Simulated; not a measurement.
# Si2Li2Te2, r2SCAN: a self-consistent calculation at fixed positions

Program: an electronic-structure code (development build), plane waves with its own PAW datasets. The cell is a known structure type with other elements put in, at an estimated volume. It was generated, and needn't be a real material.

## Input

Lengths are in Å, energies in eV and positions fractional. Keys for the starting density, mixing and convergence are left out.

```yaml
crystal:
  lattice:
    - [3.610639, 0.0, 0.0]
    - [0.0, 3.610639, 0.0]
    - [0.0, 0.0, 9.354392]
  atoms:
    - { symbol: Si, position: [0.0, 0.0, 0.0] }
    - { symbol: Si, position: [0.5, 0.5, 0.0] }
    - { symbol: Li, position: [0.0, 0.5, 0.23] }
    - { symbol: Li, position: [0.5, 0.0, 0.77] }
    - { symbol: Te, position: [0.0, 0.5, 0.64] }
    - { symbol: Te, position: [0.5, 0.0, 0.36] }
kpoints:
  mp_grid: { grid: [5, 5, 2], shift: [0.0, 0.0, 0.5] }
magnetization:
  spin_polarized: false
scf:
  occupations: { method: fermi_dirac }
  lower_state_search: "off"
hamiltonian:
  pseudopotentials: { kind: paw }
  xc: r2scan
basis:
  ecutwfc: 500
```

## Result

- Free energy: -15678.0427 eV per cell, -2613.0071 eV per atom (its zero depends on the PAW datasets)
- Energy extrapolated to zero smearing: -15677.9860 eV per cell
- Valence electrons: 46
- k-points at the start of the run: 6
- Spin: not polarised

Electrons near each atom are the smooth valence density's integral over a sphere (radii in Å: Si 1.40, Li 1.40, Te 1.40). The spheres may overlap, only waves up to 11 Å⁻¹ are summed, and the values aren't ionic charges.

| Atom | Electrons |
|---|---|
| Si 1 | 3.21 |
| Si 2 | 3.21 |
| Li 3 | 2.80 |
| Li 4 | 2.80 |
| Te 5 | 14.00 |
| Te 6 | 14.00 |

Long-wave Fourier components of the smooth valence density, as its integral over the cell times exp(-iG·r), in electrons:

| h k l | d, Å | Re | Im |
|---|---|---|---|
| 0 0 1 | 9.354 | -11.4 | 0.00 |
| 0 0 2 | 4.677 | -4.49 | 0.00 |
| 0 1 1 | 3.368 | 0.00 | -12.0 |
| 0 1 -1 | 3.368 | 0.00 | 12.0 |
| 1 0 1 | 3.368 | 0.00 | 12.0 |
| 1 0 -1 | 3.368 | 0.00 | -12.0 |
| 0 0 3 | 3.118 | 18.0 | 0.00 |
| 0 1 2 | 2.858 | 0.00 | 18.5 |
| 0 1 -2 | 2.858 | 0.00 | -18.5 |
| 1 0 2 | 2.858 | 0.00 | -18.5 |
| 1 0 -2 | 2.858 | 0.00 | 18.5 |
| 1 1 0 | 2.553 | -18.3 | 0.00 |
| 1 -1 0 | 2.553 | -18.3 | 0.00 |
| 1 1 1 | 2.463 | 10.1 | 0.00 |

This state isn't known to be the ground state.
